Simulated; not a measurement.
# AuCdCoO3Ca2, r2SCAN: a self-consistent calculation at fixed positions

Program: an electronic-structure code (development build), plane waves with its own PAW datasets. The cell is a stack of two films. It was generated, and needn't be a real material.

## Input

Lengths are in Å, energies in eV and positions fractional. Keys for the starting density, mixing and convergence are left out.

```yaml
crystal:
  lattice:
    - [3.312426, -0.000948, -0.055226]
    - [0.096234, 3.336181, 0.040468]
    - [-0.249023, 0.189947, 15.101546]
  atoms:
    - { symbol: Au, position: [0.191668, 0.571951, 0.163139] }
    - { symbol: Cd, position: [0.680336, 0.071715, 0.056541] }
    - { symbol: Co, position: [0.584838, 0.799315, 0.601751] }
    - { symbol: O, position: [0.027338, 0.297429, 0.604439] }
    - { symbol: O, position: [0.649552, 0.913644, 0.474801] }
    - { symbol: Ca, position: [0.107812, 0.314728, 0.44947] }
    - { symbol: Ca, position: [0.08844, 0.366583, 0.765524] }
    - { symbol: O, position: [0.623057, 0.879096, 0.720506] }
kpoints:
  mp_grid: { grid: [5, 5, 2], shift: [0.0, 0.5, 0.5] }
magnetization:
  spin_polarized: false
scf:
  occupations: { method: fermi_dirac }
  lower_state_search: "off"
hamiltonian:
  pseudopotentials: { kind: paw }
  xc: r2scan
basis:
  ecutwfc: 500
```

## Result

- Free energy: -31914.9427 eV per cell, -3989.3678 eV per atom (its zero depends on the PAW datasets)
- Energy extrapolated to zero smearing: -31914.8856 eV per cell
- Valence electrons: 94
- k-points at the start of the run: 25
- Spin: not polarised

Electrons near each atom are the smooth valence density's integral over a sphere (radii in Å: Au 1.40, Cd 1.40, Co 1.39, O 0.95, Ca 1.40). The spheres may overlap, only waves up to 11 Å⁻¹ are summed, and the values aren't ionic charges.

| Atom | Electrons |
|---|---|
| Au 1 | 17.76 |
| Cd 2 | 18.66 |
| Co 3 | 16.67 |
| O 4 | 5.54 |
| O 5 | 5.73 |
| Ca 6 | 8.71 |
| Ca 7 | 8.49 |
| O 8 | 5.72 |

Long-wave Fourier components of the smooth valence density, as its integral over the cell times exp(-iG·r), in electrons:

| h k l | d, Å | Re | Im |
|---|---|---|---|
| 0 0 1 | 15.092 | -5.35 | 2.40 |
| 0 0 2 | 7.546 | 10.7 | -42.1 |
| 0 0 3 | 5.031 | -9.06 | -17.8 |
| 0 0 4 | 3.773 | -5.12 | -3.20 |
| 0 1 0 | 3.335 | 5.22 | 3.00 |
| 1 0 0 | 3.310 | -4.51 | 7.24 |
| 0 1 1 | 3.274 | -1.03 | -1.21 |
| 1 0 -1 | 3.256 | 11.1 | 4.97 |
| 0 1 -1 | 3.240 | 3.35 | -13.6 |
| 1 0 1 | 3.210 | -8.18 | -4.74 |
| 0 1 2 | 3.079 | 29.9 | -8.18 |
| 1 0 -2 | 3.069 | -15.1 | 6.92 |
| 0 1 -2 | 3.023 | 5.15 | -2.50 |
| 0 0 5 | 3.018 | 14.7 | -4.84 |

This state isn't known to be the ground state.
